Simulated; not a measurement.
# CmO, PBE: a self-consistent calculation at fixed positions

Program: an electronic-structure code (development build), plane waves with its own PAW datasets. The cell is strained, with displaced atoms. It was generated, and needn't be a real material.

## Input

Lengths are in Å, energies in eV and positions fractional. Keys for the starting density, mixing and convergence are left out.

```yaml
crystal:
  lattice:
    - [-0.029333, 2.452099, 2.562572]
    - [2.507749, -0.029106, 2.562345]
    - [2.535967, 2.480088, -0.057323]
  atoms:
    - { symbol: Cm, position: [0.954255, 0.066665, 0.091102] }
    - { symbol: O, position: [0.39969, 0.538187, 0.528042] }
kpoints:
  mp_grid: { grid: [6, 6, 6], shift: [0.5, 0.5, 0.5] }
magnetization:
  spin_polarized: false
scf:
  occupations: { method: fermi_dirac }
  lower_state_search: "off"
hamiltonian:
  pseudopotentials: { kind: paw }
  xc: pbe
basis:
  ecutwfc: 420
```

## Result

- Free energy: -16760.0961 eV per cell, -8380.0480 eV per atom (its zero depends on the PAW datasets)
- Energy extrapolated to zero smearing: -16759.8607 eV per cell
- Valence electrons: 24
- k-points at the start of the run: 108
- Spin: not polarised

Electrons near each atom are the smooth valence density's integral over a sphere (radii in Å: Cm 1.40, O 0.95). The spheres may overlap, only waves up to 11 Å⁻¹ are summed, and the values aren't ionic charges.

| Atom | Electrons |
|---|---|
| Cm 1 | 15.63 |
| O 2 | 5.64 |

Long-wave Fourier components of the smooth valence density, as the integral over the cell of the density times exp(-iG·r), in electrons:

| h k l | d, Å | Re | Im |
|---|---|---|---|
| 0 0 1 | 2.970 | 3.68 | -4.40 |
| 0 1 0 | 2.928 | 4.33 | -2.78 |
| 1 0 0 | 2.927 | 5.48 | 0.08 |
| 1 1 1 | 2.883 | 2.85 | -6.94 |
| 1 1 0 | 2.590 | 11.8 | 0.45 |
| 0 1 1 | 2.536 | 7.95 | -8.25 |
| 1 0 1 | 2.480 | 10.9 | -0.48 |
| 1 0 -1 | 1.833 | 4.82 | 5.37 |
| 0 1 -1 | 1.812 | 7.00 | 0.50 |
| 1 2 1 | 1.792 | 4.45 | -3.99 |
| 1 -1 0 | 1.774 | 4.84 | 4.68 |
| 1 1 2 | 1.772 | 3.75 | -3.96 |
| 2 1 1 | 1.772 | 5.55 | 0.17 |
| 1 1 -1 | 1.572 | 1.21 | 0.29 |

This state isn't known to be the ground state. Spin polarisation was switched off, and a magnetic state may lie much lower.
